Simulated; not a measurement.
# SbNaF6, PBE0: a self-consistent calculation at fixed positions

Program: an electronic-structure code (development build), plane waves with its own PAW datasets. The cell is strained, with displaced atoms. It was generated, and needn't be a real material.

## Input

Lengths are in Å, energies in eV and positions fractional. Keys for the starting density, mixing and convergence are left out.

```yaml
crystal:
  lattice:
    - [0.073617, 4.257005, 4.252936]
    - [4.285493, 0.036549, 4.290004]
    - [4.264718, 4.273298, 0.057324]
  atoms:
    - { symbol: Sb, position: [0.009301, 0.997912, 0.990974] }
    - { symbol: Na, position: [0.507086, 0.497648, 0.498172] }
    - { symbol: F, position: [0.803702, 0.213963, 0.219496] }
    - { symbol: F, position: [0.219215, 0.787106, 0.233568] }
    - { symbol: F, position: [0.215436, 0.783808, 0.773333] }
    - { symbol: F, position: [0.768023, 0.216761, 0.797783] }
    - { symbol: F, position: [0.20909, 0.230762, 0.791443] }
    - { symbol: F, position: [0.753625, 0.784046, 0.240097] }
kpoints:
  mp_grid: { grid: [2, 2, 2], shift: [0, 0, 0] }
magnetization:
  spin_polarized: false
scf:
  occupations: { method: fermi_dirac }
hamiltonian:
  pseudopotentials: { kind: paw }
  xc: pbe0
basis:
  ecutwfc: 420
```

## Result

The hybrid ran on the mesh above. Its free energy and density were then corrected to a 4×4×4 mesh, by adding the change that a PBE run showed between the two meshes.

- Free energy: -12827.4216 eV per cell, -1603.4277 eV per atom (its zero depends on the PAW datasets)
- Valence electrons: 66
- k-points at the start of the run: 8
- Spin: not polarised

Electrons near each atom are the smooth valence density's integral over a sphere (radii in Å: Sb 1.40, Na 1.40, F 0.96). The spheres may overlap, only waves up to 11 Å⁻¹ are summed, and the values aren't ionic charges.

| Atom | Electrons |
|---|---|
| Sb 1 | 14.41 |
| Na 2 | 8.25 |
| F 3 | 6.79 |
| F 4 | 6.76 |
| F 5 | 6.80 |
| F 6 | 6.80 |
| F 7 | 6.81 |
| F 8 | 6.74 |

Long-wave Fourier components of the smooth valence density, as its integral over the cell times exp(-iG·r), in electrons:

| h k l | d, Å | Re | Im |
|---|---|---|---|
| 1 1 1 | 4.963 | 8.78 | 0.01 |
| 0 1 0 | 4.907 | 11.5 | -0.08 |
| 0 0 1 | 4.875 | 10.5 | 0.03 |
| 1 0 0 | 4.850 | 11.0 | -0.16 |
| 1 0 1 | 4.247 | 31.3 | 0.18 |
| 1 1 0 | 4.242 | 31.1 | -1.87 |
| 0 1 1 | 4.237 | 31.3 | -2.66 |
| 1 2 1 | 3.032 | 5.34 | 0.31 |
| 1 1 2 | 3.018 | 5.34 | 0.99 |
| 2 1 1 | 3.008 | 4.96 | -2.43 |
| 0 1 -1 | 2.994 | 5.83 | -1.95 |
| 1 -1 0 | 2.981 | 6.20 | 0.89 |
| 1 0 -1 | 2.965 | 5.89 | -1.29 |
| 1 2 2 | 2.582 | -0.78 | 0.10 |

This state isn't known to be the ground state.
